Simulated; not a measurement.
# Se4Pt2Rb4, PBE: a self-consistent calculation at fixed positions

Program: an electronic-structure code (development build), plane waves with its own PAW datasets. The cell is a slab in vacuum. It was generated, and needn't be a real material.

## Input

Lengths are in Å, energies in eV and positions fractional. Keys for the starting density, mixing and convergence are left out.

```yaml
crystal:
  lattice:
    - [6.748171, 0.0, 0.0]
    - [-1.060225, -3.555899, 0.0]
    - [0.0, 0.0, 26.89630017]
  atoms:
    - { symbol: Se, position: [0.978192, 0.20701, 0.43235237] }
    - { symbol: Se, position: [0.306853, 0.83351, 0.66338411] }
    - { symbol: Se, position: [0.2892, 0.370722, 0.34230917] }
    - { symbol: Se, position: [0.582057, 0.988042, 0.56426414] }
    - { symbol: Pt, position: [0.144238, 0.788213, 0.38203206] }
    - { symbol: Pt, position: [0.450958, 0.407077, 0.61589909] }
    - { symbol: Rb, position: [0.76361, 0.114639, 0.3160286] }
    - { symbol: Rb, position: [0.024873, 0.694639, 0.53907997] }
    - { symbol: Rb, position: [0.555195, 0.497738, 0.45945874] }
    - { symbol: Rb, position: [0.827888, 0.113608, 0.6839714] }
kpoints:
  mp_grid: { grid: [3, 5, 1], shift: [0.0, 0.5, 0.0] }
magnetization:
  spin_polarized: false
scf:
  occupations: { method: fermi_dirac }
hamiltonian:
  pseudopotentials: { kind: paw }
  xc: pbe
efield:
  axis: 3
  dipole_correction: true
basis:
  ecutwfc: 420
```

## Result

- Free energy: -59999.3810 eV per cell, -5999.9381 eV per atom (its zero depends on the PAW datasets)
- Energy extrapolated to zero smearing: -59999.3790 eV per cell
- Valence electrons: 136
- k-points at the start of the run: 8
- Spin: not polarised

Electrons near each atom are the smooth valence density's integral over a sphere (radii in Å: Se 1.40, Pt 1.40, Rb 1.40). The spheres may overlap, only waves up to 11 Å⁻¹ are summed, and the values aren't ionic charges.

| Atom | Electrons |
|---|---|
| Se 1 | 15.13 |
| Se 2 | 15.16 |
| Se 3 | 15.33 |
| Se 4 | 15.19 |
| Pt 5 | 17.21 |
| Pt 6 | 17.14 |
| Rb 7 | 7.46 |
| Rb 8 | 7.47 |
| Rb 9 | 7.47 |
| Rb 10 | 7.45 |

Long-wave Fourier components of the smooth valence density, as the integral over the cell of the density times exp(-iG·r), in electrons:

| h k l | d, Å | Re | Im |
|---|---|---|---|
| 0 0 1 | 26.896 | -97.1 | -0.26 |
| 0 0 2 | 13.448 | 14.7 | 1.13 |
| 0 0 3 | 8.965 | 44.2 | -1.72 |
| 0 0 4 | 6.724 | -46.1 | 0.54 |
| 1 0 0 | 6.467 | -8.04 | -21.5 |
| 1 0 1 | 6.288 | -0.54 | -10.7 |
| 1 0 -1 | 6.288 | 11.0 | 35.6 |
| 1 0 2 | 5.828 | 11.2 | 45.8 |
| 1 0 -2 | 5.828 | -8.30 | -28.0 |
| 0 0 5 | 5.379 | 14.5 | 2.28 |
| 1 0 3 | 5.245 | -17.2 | -63.9 |
| 1 0 -3 | 5.245 | 2.25 | 7.19 |
| 1 0 4 | 4.661 | 13.0 | 50.7 |
| 1 0 -4 | 4.661 | 3.60 | 9.79 |

This state isn't known to be the ground state.
